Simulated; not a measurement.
# CoSc, PBE: a self-consistent calculation at fixed positions

Program: an electronic-structure code (development build), plane waves with its own PAW datasets. The cell is a known structure type with other elements put in, at an estimated volume. It was generated, and needn't be a real material.

## Input

Lengths are in Å, energies in eV and positions fractional. Keys for the starting density, mixing and convergence are left out.

```yaml
crystal:
  lattice:
    - [3.135837, 0.0, 0.0]
    - [0.0, 3.135837, 0.0]
    - [0.0, 0.0, 3.135837]
  atoms:
    - { symbol: Co, position: [0.0, 0.0, 0.0] }
    - { symbol: Sc, position: [0.5, 0.5, 0.5] }
kpoints:
  mp_grid: { grid: [6, 6, 6], shift: [0.5, 0.5, 0.5] }
magnetization:
  spin_polarized: false
scf:
  occupations: { method: methfessel_paxton, width: 0.0478 }
  lower_state_search: "off"
hamiltonian:
  pseudopotentials: { kind: paw }
  xc: pbe
basis:
  ecutwfc: 420
```

## Result

- Free energy: -7262.7171 eV per cell, -3631.3586 eV per atom (its zero depends on the PAW datasets)
- Energy extrapolated to zero smearing: -7262.7171 eV per cell
- Valence electrons: 28
- k-points at the start of the run: 10
- Spin: not polarised

Electrons near each atom are the smooth valence density's integral over a sphere (radii in Å: Co 1.39, Sc 1.40). The spheres may overlap, only waves up to 11 Å⁻¹ are summed, and the values aren't ionic charges.

| Atom | Electrons |
|---|---|
| Co 1 | 16.75 |
| Sc 2 | 9.75 |

Long-wave Fourier components of the smooth valence density, as its integral over the cell times exp(-iG·r), in electrons:

| h k l | d, Å | Re | Im |
|---|---|---|---|
| 0 0 1 | 3.136 | 6.35 | 0.00 |
| 0 1 0 | 3.136 | 6.35 | 0.00 |
| 1 0 0 | 3.136 | 6.35 | 0.00 |
| 0 1 1 | 2.217 | 15.0 | 0.00 |
| 0 1 -1 | 2.217 | 15.0 | 0.00 |
| 1 0 1 | 2.217 | 15.0 | 0.00 |
| 1 0 -1 | 2.217 | 15.0 | 0.00 |
| 1 1 0 | 2.217 | 15.0 | 0.00 |
| 1 -1 0 | 2.217 | 15.0 | 0.00 |
| 1 1 1 | 1.810 | 5.15 | 0.00 |
| 1 1 -1 | 1.810 | 5.15 | 0.00 |
| 1 -1 1 | 1.810 | 5.15 | 0.00 |
| 1 -1 -1 | 1.810 | 5.15 | 0.00 |
| 0 0 2 | 1.568 | 10.1 | 0.00 |

This state isn't known to be the ground state.
